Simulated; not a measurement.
# CAlBH4, a composed functional: a self-consistent calculation at fixed positions

Program: an electronic-structure code (development build), plane waves with its own PAW datasets. The system is an isolated atom, molecule or cluster in a periodic box.

## Input

Lengths are in Å, energies in eV and positions fractional. Keys for the starting density, mixing and convergence are left out.

```yaml
crystal:
  lattice:
    - [12.360756, 0.0, 0.0]
    - [0.0, 9.568529, 0.0]
    - [0.0, 0.0, 9.64061]
  atoms:
    - { symbol: C, position: [0.37469893, 0.455011755, 0.524274922], spin: 3.0 }
    - { symbol: Al, position: [0.491801514, 0.600695996, 0.530829242], spin: -0.22 }
    - { symbol: B, position: [0.652799119, 0.548528895, 0.494699366] }
    - { symbol: H, position: [0.368923993, 0.399304004, 0.607887053] }
    - { symbol: H, position: [0.297733903, 0.50597322, 0.501172325] }
    - { symbol: H, position: [0.692085674, 0.554289521, 0.392112947] }
    - { symbol: H, position: [0.702266097, 0.49585742, 0.589617861] }
kpoints:
  mp_grid: { grid: [1, 1, 1], shift: [0.0, 0.0, 0.0] }
magnetization:
  spin_polarized: true
scf:
  occupations: { method: fermi_dirac, width: 0.0645 }
  lower_state_search: "off"
hamiltonian:
  pseudopotentials: { kind: paw }
  xc:
    exchange: { pbe: { weight: 1.0, kappa: 1.096, mu: 0.1538 } }
    correlation: lyp
basis:
  ecutwfc: 420
```

## Result

- Free energy: -988.5857 eV per cell, -141.2265 eV per atom (its zero depends on the PAW datasets)
- Valence electrons: 14
- Spin: collinear
- Total spin moment of the cell: about 0.0 μB

Electrons near each atom are the smooth valence density's integral over a sphere (radii in Å: C 1.06, Al 1.40, B 1.15, H 0.66). The spheres may overlap, only waves up to 11 Å⁻¹ are summed, and the values aren't ionic charges. The spin moments are the program's own, from other spheres that don't overlap.

| Atom | Electrons | Spin moment, μB |
|---|---|---|
| C 1 | 4.14 | 0.04 |
| Al 2 | 2.09 | -0.02 |
| B 3 | 3.06 | -0.01 |
| H 4 | 1.03 | 0.00 |
| H 5 | 0.86 | 0.00 |
| H 6 | 0.86 | 0.00 |
| H 7 | 0.77 | 0.00 |

Long-wave Fourier components of the smooth valence density, as its integral over the cell times exp(-iG·r), in electrons:

| h k l | d, Å | Re | Im |
|---|---|---|---|
| 1 0 0 | 12.361 | -8.60 | -0.40 |
| 0 0 1 | 9.641 | -12.3 | 1.46 |
| 0 1 0 | 9.569 | -12.0 | 0.84 |
| 1 0 1 | 7.602 | 8.59 | -0.54 |
| 1 0 -1 | 7.602 | 6.55 | 1.65 |
| 1 1 0 | 7.566 | 5.19 | -0.36 |
| 1 -1 0 | 7.566 | 9.16 | 0.94 |
| 0 1 1 | 6.791 | 11.0 | -1.85 |
| 0 1 -1 | 6.791 | 10.2 | 0.48 |
| 2 0 0 | 6.180 | -1.24 | 1.79 |
| 1 1 1 | 5.952 | -5.59 | 0.87 |
| 1 1 -1 | 5.952 | -3.67 | -0.72 |
| 1 -1 1 | 5.952 | -8.80 | -0.11 |
| 1 -1 -1 | 5.952 | -7.39 | -1.89 |

This state isn't known to be the ground state.
